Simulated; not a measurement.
# S2CuSc, a composed functional: a self-consistent calculation at fixed positions

Program: an electronic-structure code (development build), plane waves with its own PAW datasets. The cell is strained, with displaced atoms. It was generated, and needn't be a real material.

## Input

Lengths are in Å, energies in eV and positions fractional. Keys for the starting density, mixing and convergence are left out.

```yaml
crystal:
  lattice:
    - [1.847871, 3.173599, 0.000869]
    - [-1.849951, 3.1748, -0.001586]
    - [0.004009, -0.000676, 6.037927]
  atoms:
    - { symbol: S, position: [0.282569, 0.361615, 0.776416] }
    - { symbol: S, position: [0.742822, 0.63349, 0.246878] }
    - { symbol: Cu, position: [0.329477, 0.330728, 0.383316], spin: 1.0 }
    - { symbol: Sc, position: [0.02152, 0.031146, 0.973602] }
kpoints:
  mp_grid: { grid: [3, 3, 2], shift: [0, 0, 0] }
magnetization:
  spin_polarized: true
scf:
  occupations: { method: fermi_dirac }
hamiltonian:
  pseudopotentials: { kind: paw }
  xc:
    exchange: pbe
    correlation: pbe
    exx: [{ coeff: 0.399, omega: 1.174 }, { coeff: 0.136 }]
basis:
  ecutwfc: 420
```

## Result

The hybrid ran on the mesh above. Its free energy and density were then corrected to a 6×6×3 mesh, by adding the change that a PBE run showed between the two meshes.

- Free energy: -10570.4332 eV per cell, -2642.6083 eV per atom (its zero depends on the PAW datasets)
- Valence electrons: 42
- k-points at the start of the run: 10
- Spin: collinear, with every site's spin moment under 0.01 μB

Electrons near each atom are the smooth valence density's integral over a sphere (radii in Å: S 1.32, Cu 1.40, Sc 1.40). The spheres may overlap, only waves up to 11 Å⁻¹ are summed, and the values aren't ionic charges.

| Atom | Electrons |
|---|---|
| S 1 | 5.61 |
| S 2 | 5.69 |
| Cu 3 | 18.92 |
| Sc 4 | 9.75 |

Long-wave Fourier components of the smooth valence density, as the integral over the cell of the density times exp(-iG·r), in electrons:

| h k l | d, Å | Re | Im |
|---|---|---|---|
| 0 0 1 | 6.038 | -3.10 | -10.3 |
| 0 1 0 | 3.196 | -4.78 | -14.5 |
| 1 0 0 | 3.194 | -1.37 | -14.0 |
| 1 1 0 | 3.174 | -5.79 | 10.8 |
| 0 0 2 | 3.019 | 2.26 | 17.5 |
| 0 1 -1 | 2.826 | 15.1 | 2.09 |
| 1 0 1 | 2.825 | 7.25 | 13.3 |
| 0 1 1 | 2.823 | 5.95 | 13.5 |
| 1 0 -1 | 2.822 | 14.3 | 3.00 |
| 1 1 -1 | 2.810 | 5.91 | -16.7 |
| 1 1 1 | 2.809 | 15.7 | -4.27 |
| 0 1 -2 | 2.196 | -6.24 | 2.75 |
| 1 0 2 | 2.195 | 15.5 | -6.15 |
| 0 1 2 | 2.193 | 16.5 | -6.63 |

This state isn't known to be the ground state.
